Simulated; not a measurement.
# YF4, r2SCAN0: a self-consistent calculation at fixed positions

Program: an electronic-structure code (development build), plane waves with its own PAW datasets. The system is an isolated atom, molecule or cluster in a periodic box.

## Input

Lengths are in Å, energies in eV and positions fractional. Keys for the starting density, mixing and convergence are left out.

```yaml
crystal:
  lattice:
    - [14.135474, 0.0, 0.0]
    - [0.0, 14.135474, 0.0]
    - [0.0, 0.0, 14.135474]
  atoms:
    - { symbol: "Y", position: [0.5, 0.5, 0.5] }
    - { symbol: F, position: [0.599256057, 0.599256057, 0.599256057] }
    - { symbol: F, position: [0.599256057, 0.400743943, 0.400743943] }
    - { symbol: F, position: [0.400743943, 0.599256057, 0.400743943] }
    - { symbol: F, position: [0.400743943, 0.400743943, 0.599256057] }
kpoints:
  mp_grid: { grid: [1, 1, 1], shift: [0, 0, 0] }
magnetization:
  spin_polarized: true
scf:
  occupations: { method: cold, width: 0.0167 }
hamiltonian:
  pseudopotentials: { kind: paw }
  xc: r2scan0
basis:
  ecutwfc: 500
```

## Result

- Free energy: -7094.9835 eV per cell, -1418.9967 eV per atom (its zero depends on the PAW datasets)
- Valence electrons: 39
- Spin: collinear
- Total spin moment of the cell: about 1.0 μB

Electrons near each atom are the smooth valence density's integral over a sphere (radii in Å: Y 1.40, F 0.96). The spheres may overlap, only waves up to 11 Å⁻¹ are summed, and the values aren't ionic charges. The spin moments are the program's own, from other spheres that don't overlap.

| Atom | Electrons | Spin moment, μB |
|---|---|---|
| Y 1 | 8.36 | -0.02 |
| F 2 | 6.58 | 0.27 |
| F 3 | 6.58 | 0.27 |
| F 4 | 6.58 | 0.27 |
| F 5 | 6.58 | 0.27 |

Long-wave Fourier components of the smooth valence density, as its integral over the cell times exp(-iG·r), in electrons:

| h k l | d, Å | Re | Im |
|---|---|---|---|
| 0 0 1 | 14.136 | -32.8 | 0.00 |
| 0 1 0 | 14.136 | -32.8 | 0.00 |
| 1 0 0 | 14.136 | -32.8 | 0.00 |
| 0 1 1 | 9.995 | 27.8 | 0.00 |
| 0 1 -1 | 9.995 | 27.8 | 0.00 |
| 1 0 1 | 9.995 | 27.8 | 0.00 |
| 1 0 -1 | 9.995 | 27.8 | 0.00 |
| 1 1 0 | 9.995 | 27.8 | 0.00 |
| 1 -1 0 | 9.995 | 27.8 | 0.00 |
| 1 1 1 | 8.161 | -23.7 | -5.66 |
| 1 1 -1 | 8.161 | -23.7 | 5.66 |
| 1 -1 1 | 8.161 | -23.7 | 5.66 |
| 1 -1 -1 | 8.161 | -23.7 | -5.66 |
| 0 0 2 | 7.068 | 17.2 | 0.00 |

This state isn't known to be the ground state.
